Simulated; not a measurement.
# Tb2Zn2, PBE: a self-consistent calculation at fixed positions

Program: an electronic-structure code (development build), plane waves with its own PAW datasets. The cell matches entry 1527842 of the Crystallography Open Database, at 1.002 times its volume per atom.

## Input

Lengths are in Å, energies in eV and positions fractional. Keys for the starting density, mixing and convergence are left out.

```yaml
crystal:
  lattice:
    - [3.56292681, 3.56292681, 0.0]
    - [0.0, 3.56292681, 3.56292681]
    - [3.56292681, 0.0, 3.56292681]
  atoms:
    - { symbol: Tb, position: [0.0, 0.0, 0.0], spin: 6.0 }
    - { symbol: Tb, position: [0.5, 0.5, 0.5], spin: 6.0 }
    - { symbol: Zn, position: [0.25, 0.25, 0.25] }
    - { symbol: Zn, position: [0.75, 0.75, 0.75] }
kpoints:
  mp_grid: { grid: [5, 5, 5], shift: [0.0, 0.0, 0.0] }
magnetization:
  spin_polarized: true
scf:
  occupations: { method: fermi_dirac }
hamiltonian:
  pseudopotentials: { kind: paw }
  xc: pbe
basis:
  ecutwfc: 420
```

## Result

- Free energy: -26526.9765 eV per cell, -6631.7441 eV per atom (its zero depends on the PAW datasets)
- Energy extrapolated to zero smearing: -26526.7552 eV per cell
- Valence electrons: 62
- k-points at the start of the run: 63 (the crystal's symmetry wasn't imposed)
- Spin: collinear
- Total spin moment of the cell: about 12.3 μB

Electrons near each atom are the smooth valence density's integral over a sphere (radii in Å: Tb 1.40, Zn 1.40). The spheres may overlap, only waves up to 11 Å⁻¹ are summed, and the values aren't ionic charges. The spin moments are the program's own, from other spheres that don't overlap.

| Atom | Electrons | Spin moment, μB |
|---|---|---|
| Tb 1 | 16.83 | 5.94 |
| Tb 2 | 16.83 | 5.94 |
| Zn 3 | 11.27 | 0.03 |
| Zn 4 | 11.27 | 0.03 |

Long-wave Fourier components of the smooth valence density, as its integral over the cell times exp(-iG·r), in electrons:

| h k l | d, Å | Re | Im |
|---|---|---|---|
| 0 1 1 | 3.563 | 7.48 | 0.00 |
| 1 0 1 | 3.563 | 7.48 | 0.00 |
| 1 1 0 | 3.563 | 7.48 | 0.00 |
| 0 1 -1 | 2.519 | 34.9 | 0.00 |
| 1 0 -1 | 2.519 | 34.9 | 0.00 |
| 1 1 2 | 2.519 | 34.9 | 0.00 |
| 1 2 1 | 2.519 | 34.9 | 0.00 |
| 1 -1 0 | 2.519 | 34.9 | 0.00 |
| 2 1 1 | 2.519 | 34.9 | 0.00 |
| 0 0 2 | 2.057 | 3.11 | 0.00 |
| 0 2 0 | 2.057 | 3.11 | 0.00 |
| 2 0 0 | 2.057 | 3.11 | 0.00 |
| 2 2 2 | 2.057 | 3.11 | 0.00 |
| 0 2 2 | 1.782 | 24.4 | 0.00 |

This state isn't known to be the ground state. An open f shell has many self-consistent states, and a run often ends in a higher one.
